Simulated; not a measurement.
# Sb2Cd2Br2S4, r2SCAN: a self-consistent calculation at fixed positions

Program: an electronic-structure code (development build), plane waves with its own PAW datasets. The cell is a known structure type with other elements put in, at an estimated volume, with no exact symmetry. It was generated, and needn't be a real material.

## Input

Lengths are in Å, energies in eV and positions fractional. Keys for the starting density, mixing and convergence are left out.

```yaml
crystal:
  lattice:
    - [0.02142791, 3.99587132, -0.02151989]
    - [6.53082848, -1.96267375, 0.00402042]
    - [0.19931224, 0.05389822, -9.75805872]
  atoms:
    - { symbol: Sb, position: [0.30079, 0.572784, 0.305622] }
    - { symbol: Sb, position: [0.708084, 0.433664, 0.691545] }
    - { symbol: Cd, position: [0.995839, 0.999164, 0.006516] }
    - { symbol: Cd, position: [0.016741, 0.015934, 0.503217] }
    - { symbol: Br, position: [0.37878, 0.738872, 0.926954] }
    - { symbol: Br, position: [0.633478, 0.27331, 0.07686] }
    - { symbol: S, position: [0.360367, 0.690399, 0.556309] }
    - { symbol: S, position: [0.637463, 0.296334, 0.457682] }
    - { symbol: S, position: [0.909012, 0.823416, 0.26143] }
    - { symbol: S, position: [0.090253, 0.168062, 0.737123] }
kpoints:
  mp_grid: { grid: [5, 3, 2], shift: [0.5, 0.0, 0.5] }
magnetization:
  spin_polarized: false
scf:
  occupations: { method: fermi_dirac }
  lower_state_search: "off"
hamiltonian:
  pseudopotentials: { kind: paw }
  xc: r2scan
basis:
  ecutwfc: 500
```

## Result

- Free energy: -38749.7954 eV per cell, -3874.9795 eV per atom (its zero depends on the PAW datasets)
- Energy extrapolated to zero smearing: -38749.7954 eV per cell
- Valence electrons: 108
- k-points at the start of the run: 15
- Spin: not polarised

Electrons near each atom are the smooth valence density's integral over a sphere (radii in Å: Sb 1.40, Cd 1.40, Br 1.40, S 1.32). The spheres may overlap, only waves up to 11 Å⁻¹ are summed, and the values aren't ionic charges.

| Atom | Electrons |
|---|---|
| Sb 1 | 12.84 |
| Sb 2 | 12.87 |
| Cd 3 | 18.56 |
| Cd 4 | 18.60 |
| Br 5 | 6.10 |
| Br 6 | 6.09 |
| S 7 | 5.26 |
| S 8 | 5.33 |
| S 9 | 5.31 |
| S 10 | 5.31 |

Long-wave Fourier components of the smooth valence density, as the integral over the cell of the density times exp(-iG·r), in electrons:

| h k l | d, Å | Re | Im |
|---|---|---|---|
| 0 0 1 | 9.757 | -9.72 | -0.12 |
| 0 1 0 | 6.540 | 12.7 | -1.23 |
| 0 1 1 | 5.487 | 19.8 | 1.84 |
| 0 1 -1 | 5.380 | -1.01 | 2.41 |
| 0 0 2 | 4.879 | 20.3 | -3.24 |
| 0 1 2 | 3.951 | 29.7 | -3.17 |
| 0 1 -2 | 3.871 | 48.6 | -1.20 |
| 1 0 0 | 3.833 | 20.4 | -0.83 |
| 1 -1 0 | 3.810 | 25.0 | 0.23 |
| 1 0 1 | 3.587 | -9.09 | 1.87 |
| 1 -1 1 | 3.554 | 10.2 | 0.14 |
| 1 0 -1 | 3.547 | 11.1 | 1.86 |
| 1 -1 -1 | 3.544 | -11.2 | 0.91 |
| 0 2 0 | 3.270 | 25.5 | -3.23 |

This state isn't known to be the ground state.
